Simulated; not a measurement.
# SrBrPGa, PBE: a self-consistent calculation at fixed positions

Program: an electronic-structure code (development build), plane waves with its own PAW datasets. The cell is a known structure type with other elements put in, at an estimated volume. It was generated, and needn't be a real material.

## Input

Lengths are in Å, energies in eV and positions fractional. Keys for the starting density, mixing and convergence are left out.

```yaml
crystal:
  lattice:
    - [4.607355, 0.0, 0.0]
    - [-2.303678, 3.990091, 0.0]
    - [0.0, 0.0, 5.422517]
  atoms:
    - { symbol: Sr, position: [0.0, 0.0, 0.0] }
    - { symbol: Br, position: [0.6667, 0.3333, 0.9056] }
    - { symbol: P, position: [0.3333, 0.6667, 0.4402] }
    - { symbol: Ga, position: [0.6667, 0.3333, 0.5585] }
kpoints:
  mp_grid: { grid: [5, 5, 4], shift: [0.0, 0.0, 0.0] }
magnetization:
  spin_polarized: false
scf:
  occupations: { method: fermi_dirac }
  lower_state_search: "off"
hamiltonian:
  pseudopotentials: { kind: paw }
  xc: pbe
basis:
  ecutwfc: 420
```

## Result

- Free energy: -10864.6385 eV per cell, -2716.1596 eV per atom (its zero depends on the PAW datasets)
- Energy extrapolated to zero smearing: -10864.6296 eV per cell
- Valence electrons: 35
- k-points at the start of the run: 33
- Spin: not polarised

Electrons near each atom are the smooth valence density's integral over a sphere (radii in Å: Sr 1.40, Br 1.40, P 1.39, Ga 1.40). The spheres may overlap, only waves up to 11 Å⁻¹ are summed, and the values aren't ionic charges.

| Atom | Electrons |
|---|---|
| Sr 1 | 8.14 |
| Br 2 | 6.85 |
| P 3 | 4.22 |
| Ga 4 | 12.66 |

Long-wave Fourier components of the smooth valence density, as its integral over the cell times exp(-iG·r), in electrons:

| h k l | d, Å | Re | Im |
|---|---|---|---|
| 0 0 1 | 5.423 | -2.41 | 5.56 |
| 0 1 0 | 3.990 | -2.65 | -10.1 |
| 1 0 0 | 3.990 | -2.65 | 10.1 |
| 1 -1 0 | 3.990 | -2.66 | -10.1 |
| 0 1 1 | 3.214 | 14.1 | 1.45 |
| 0 1 -1 | 3.214 | 3.86 | 5.83 |
| 1 0 1 | 3.214 | 3.86 | -5.83 |
| 1 0 -1 | 3.214 | 14.1 | -1.45 |
| 1 -1 1 | 3.214 | 14.1 | 1.45 |
| 1 -1 -1 | 3.214 | 3.87 | 5.83 |
| 0 0 2 | 2.711 | 12.3 | -2.65 |
| 1 1 0 | 2.304 | 13.1 | 0.00 |
| 1 -2 0 | 2.304 | 13.1 | -0.01 |
| 2 -1 0 | 2.304 | 13.1 | -0.01 |

This state isn't known to be the ground state.
